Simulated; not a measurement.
# Sb2Ag2Mg2, r2SCAN: a self-consistent calculation at fixed positions

Program: an electronic-structure code (development build), plane waves with its own PAW datasets. The cell is strained, with displaced atoms. It was generated, and needn't be a real material.

## Input

Lengths are in Å, energies in eV and positions fractional. Keys for the starting density, mixing and convergence are left out.

```yaml
crystal:
  lattice:
    - [4.540351, -0.076306, 0.034114]
    - [-0.076306, 4.299878, 0.1116]
    - [0.053175, 0.173959, 6.865837]
  atoms:
    - { symbol: Sb, position: [0.275538, 0.221353, 0.73332] }
    - { symbol: Sb, position: [0.786922, 0.696541, 0.278745] }
    - { symbol: Ag, position: [0.752675, 0.291151, 0.027119] }
    - { symbol: Ag, position: [0.265832, 0.782976, 0.011991] }
    - { symbol: Mg, position: [0.244057, 0.242695, 0.344506] }
    - { symbol: Mg, position: [0.723784, 0.703314, 0.632794] }
kpoints:
  mp_grid: { grid: [4, 4, 3], shift: [0.5, 0.5, 0.0] }
magnetization:
  spin_polarized: false
scf:
  occupations: { method: fermi_dirac }
  lower_state_search: "off"
hamiltonian:
  pseudopotentials: { kind: paw }
  xc: r2scan
basis:
  ecutwfc: 500
```

## Result

- Free energy: -32059.4390 eV per cell, -5343.2398 eV per atom (its zero depends on the PAW datasets)
- Energy extrapolated to zero smearing: -32059.4328 eV per cell
- Valence electrons: 88
- k-points at the start of the run: 24
- Spin: not polarised

Electrons near each atom are the smooth valence density's integral over a sphere (radii in Å: Sb 1.40, Ag 1.40, Mg 1.40). The spheres may overlap, only waves up to 11 Å⁻¹ are summed, and the values aren't ionic charges.

| Atom | Electrons |
|---|---|
| Sb 1 | 13.26 |
| Sb 2 | 13.39 |
| Ag 3 | 18.13 |
| Ag 4 | 18.12 |
| Mg 5 | 8.83 |
| Mg 6 | 8.91 |

Long-wave Fourier components of the smooth valence density, as the integral over the cell of the density times exp(-iG·r), in electrons:

| h k l | d, Å | Re | Im |
|---|---|---|---|
| 0 0 1 | 6.858 | 19.5 | -4.90 |
| 1 0 0 | 4.538 | -1.53 | -0.20 |
| 0 1 0 | 4.294 | -4.48 | -0.61 |
| 1 0 1 | 3.814 | 9.21 | -6.93 |
| 1 0 -1 | 3.756 | -10.6 | 3.54 |
| 0 1 1 | 3.727 | 7.98 | 2.71 |
| 0 1 -1 | 3.558 | -5.46 | -4.55 |
| 0 0 2 | 3.429 | 4.24 | -5.76 |
| 1 -1 0 | 3.175 | 5.15 | -13.7 |
| 1 1 0 | 3.066 | -6.87 | -12.3 |
| 1 -1 -1 | 2.911 | -33.1 | -5.72 |
| 1 -1 1 | 2.853 | -36.0 | 0.73 |
| 1 1 1 | 2.850 | 33.8 | -6.24 |
| 1 0 2 | 2.758 | 9.05 | 4.32 |

This state isn't known to be the ground state.
